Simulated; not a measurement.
# AsY, a composed functional: a self-consistent calculation at fixed positions

Program: an electronic-structure code (development build), plane waves with its own PAW datasets. The cell is a known structure type with other elements put in, then strained and with its atoms displaced. It was generated, and needn't be a real material.

## Input

Lengths are in Å, energies in eV and positions fractional. Keys for the starting density, mixing and convergence are left out.

```yaml
crystal:
  lattice:
    - [-0.01059, 2.943452, 2.933948]
    - [2.938956, -0.010612, 2.933969]
    - [2.947997, 2.952515, -0.019653]
  atoms:
    - { symbol: As, position: [0.085591, 0.954071, 0.964946] }
    - { symbol: "Y", position: [0.524338, 0.541897, 0.50859] }
kpoints:
  mp_grid: { grid: [5, 5, 5], shift: [0.0, 0.5, 0.5] }
magnetization:
  spin_polarized: false
scf:
  occupations: { method: fermi_dirac }
  lower_state_search: "off"
hamiltonian:
  pseudopotentials: { kind: paw }
  xc: { exchange: { rpbe: 0.25, pbe: 0.75 }, correlation: lyp }
basis:
  ecutwfc: 420
```

## Result

- Free energy: -8709.4751 eV per cell, -4354.7376 eV per atom (its zero depends on the PAW datasets)
- Energy extrapolated to zero smearing: -8709.4730 eV per cell
- Valence electrons: 26
- k-points at the start of the run: 63
- Spin: not polarised

Electrons near each atom are the smooth valence density's integral over a sphere (radii in Å: As 1.40, Y 1.40). The spheres may overlap, only waves up to 11 Å⁻¹ are summed, and the values aren't ionic charges.

| Atom | Electrons |
|---|---|
| As 1 | 14.32 |
| Y 2 | 8.88 |

Long-wave Fourier components of the smooth valence density, as its integral over the cell times exp(-iG·r), in electrons:

| h k l | d, Å | Re | Im |
|---|---|---|---|
| 0 0 1 | 3.419 | 4.78 | 2.75 |
| 1 0 0 | 3.405 | 3.54 | -4.75 |
| 0 1 0 | 3.405 | 4.78 | 4.72 |
| 1 1 1 | 3.389 | 5.67 | 2.40 |
| 1 0 1 | 2.953 | 14.6 | -4.21 |
| 0 1 1 | 2.949 | 13.6 | 3.33 |
| 1 1 0 | 2.944 | 14.4 | -4.54 |
| 0 1 -1 | 2.092 | 10.5 | -0.14 |
| 1 0 -1 | 2.090 | 8.45 | -5.42 |
| 1 -1 0 | 2.087 | 8.09 | -5.13 |
| 1 1 2 | 2.086 | 9.94 | -0.12 |
| 2 1 1 | 2.078 | 8.74 | -5.77 |
| 1 2 1 | 2.076 | 9.41 | -0.14 |
| 1 0 2 | 1.784 | 4.07 | -0.01 |

This state isn't known to be the ground state.
